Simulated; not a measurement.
# F8Sc2Sr2, r2SCAN: a self-consistent calculation at fixed positions

Program: an electronic-structure code (development build), plane waves with its own PAW datasets. The cell is a known structure type with other elements put in, at an estimated volume. It was generated, and needn't be a real material.

## Input

Lengths are in Å, energies in eV and positions fractional. Keys for the starting density, mixing and convergence are left out.

```yaml
crystal:
  lattice:
    - [0.0, 5.414708, 0.0]
    - [5.414708, 0.0, 0.0]
    - [2.707354, 2.707354, -5.476567]
  atoms:
    - { symbol: F, position: [0.119, 0.3324, 0.914] }
    - { symbol: F, position: [0.8324, 0.967, 0.414] }
    - { symbol: F, position: [0.467, 0.7536, 0.914] }
    - { symbol: F, position: [0.2536, 0.619, 0.414] }
    - { symbol: F, position: [0.881, 0.6676, 0.086] }
    - { symbol: F, position: [0.1676, 0.033, 0.586] }
    - { symbol: F, position: [0.533, 0.2464, 0.086] }
    - { symbol: F, position: [0.7464, 0.381, 0.586] }
    - { symbol: Sc, position: [0.875, 0.625, 0.75] }
    - { symbol: Sc, position: [0.125, 0.375, 0.25] }
    - { symbol: Sr, position: [0.375, 0.125, 0.75] }
    - { symbol: Sr, position: [0.625, 0.875, 0.25] }
kpoints:
  mp_grid: { grid: [4, 4, 4], shift: [0.0, 0.0, 0.5] }
magnetization:
  spin_polarized: false
scf:
  occupations: { method: methfessel_paxton, width: 0.033 }
  lower_state_search: "off"
hamiltonian:
  pseudopotentials: { kind: paw }
  xc: r2scan
basis:
  ecutwfc: 500
```

## Result

- Free energy: -17886.2760 eV per cell, -1490.5230 eV per atom (its zero depends on the PAW datasets)
- Energy extrapolated to zero smearing: -17886.2762 eV per cell
- Valence electrons: 98
- k-points at the start of the run: 12
- Spin: not polarised

Electrons near each atom are the smooth valence density's integral over a sphere (radii in Å: F 0.96, Sc 1.40, Sr 1.40). The spheres may overlap, only waves up to 11 Å⁻¹ are summed, and the values aren't ionic charges.

| Atom | Electrons |
|---|---|
| F 1 | 6.81 |
| F 2 | 6.81 |
| F 3 | 6.81 |
| F 4 | 6.81 |
| F 5 | 6.81 |
| F 6 | 6.81 |
| F 7 | 6.81 |
| F 8 | 6.81 |
| Sc 9 | 9.47 |
| Sc 10 | 9.47 |
| Sr 11 | 8.78 |
| Sr 12 | 8.78 |

Long-wave Fourier components of the smooth valence density, as its integral over the cell times exp(-iG·r), in electrons:

| h k l | d, Å | Re | Im |
|---|---|---|---|
| 0 1 0 | 4.854 | -4.85 | 0.00 |
| 0 1 1 | 4.854 | -4.85 | 0.00 |
| 1 0 0 | 4.854 | 4.85 | 0.00 |
| 1 0 1 | 4.854 | -4.85 | 0.00 |
| 1 1 0 | 3.138 | -20.5 | 0.00 |
| 1 1 2 | 3.138 | 20.5 | 0.00 |
| 1 -1 1 | 3.138 | 20.5 | 0.00 |
| 1 -1 -1 | 3.138 | -20.5 | 0.00 |
| 0 1 2 | 3.027 | -8.89 | 0.00 |
| 0 1 -1 | 3.027 | -8.89 | 0.00 |
| 1 0 2 | 3.027 | 8.89 | 0.00 |
| 1 0 -1 | 3.027 | -8.89 | 0.00 |
| 0 0 2 | 2.738 | -0.80 | 0.00 |
| 0 2 1 | 2.707 | -10.6 | 0.00 |

This state isn't known to be the ground state.
